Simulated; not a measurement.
# Sb3Pb, PBE: a self-consistent calculation at fixed positions

Program: an electronic-structure code (development build), plane waves with its own PAW datasets. The cell is a known structure type with other elements put in, at an estimated volume. It was generated, and needn't be a real material.

## Input

Lengths are in Å, energies in eV and positions fractional. Keys for the starting density, mixing and convergence are left out.

```yaml
crystal:
  lattice:
    - [4.819529, 0.0, 0.0]
    - [0.0, 4.819529, 0.0]
    - [0.0, 0.0, 4.819529]
  atoms:
    - { symbol: Sb, position: [0.0, 0.5, 0.5] }
    - { symbol: Sb, position: [0.5, 0.0, 0.5] }
    - { symbol: Sb, position: [0.5, 0.5, 0.0] }
    - { symbol: Pb, position: [0.0, 0.0, 0.0] }
kpoints:
  mp_grid: { grid: [4, 4, 4], shift: [0.5, 0.5, 0.5] }
magnetization:
  spin_polarized: false
scf:
  occupations: { method: cold, width: 0.0733 }
  lower_state_search: "off"
hamiltonian:
  pseudopotentials: { kind: paw }
  xc: pbe
basis:
  ecutwfc: 420
```

## Result

- Free energy: -31358.8972 eV per cell, -7839.7243 eV per atom (its zero depends on the PAW datasets)
- Energy extrapolated to zero smearing: -31358.8946 eV per cell
- Valence electrons: 59
- k-points at the start of the run: 4
- Spin: not polarised

Electrons near each atom are the smooth valence density's integral over a sphere (radii in Å: Sb 1.40, Pb 1.40). The spheres may overlap, only waves up to 11 Å⁻¹ are summed, and the values aren't ionic charges.

| Atom | Electrons |
|---|---|
| Sb 1 | 12.95 |
| Sb 2 | 12.95 |
| Sb 3 | 12.95 |
| Pb 4 | 11.92 |

Long-wave Fourier components of the smooth valence density, as its integral over the cell times exp(-iG·r), in electrons:

| h k l | d, Å | Re | Im |
|---|---|---|---|
| 0 0 1 | 4.819 | -1.23 | 0.00 |
| 0 1 0 | 4.819 | -1.23 | 0.00 |
| 1 0 0 | 4.819 | -1.23 | 0.00 |
| 0 1 1 | 3.408 | -1.39 | 0.00 |
| 0 1 -1 | 3.408 | -1.39 | 0.00 |
| 1 0 1 | 3.408 | -1.39 | 0.00 |
| 1 0 -1 | 3.408 | -1.39 | 0.00 |
| 1 1 0 | 3.408 | -1.39 | 0.00 |
| 1 -1 0 | 3.408 | -1.39 | 0.00 |
| 1 1 1 | 2.783 | 31.6 | 0.00 |
| 1 1 -1 | 2.783 | 31.6 | 0.00 |
| 1 -1 1 | 2.783 | 31.6 | 0.00 |
| 1 -1 -1 | 2.783 | 31.6 | 0.00 |
| 0 0 2 | 2.410 | 27.3 | 0.00 |

This state isn't known to be the ground state.
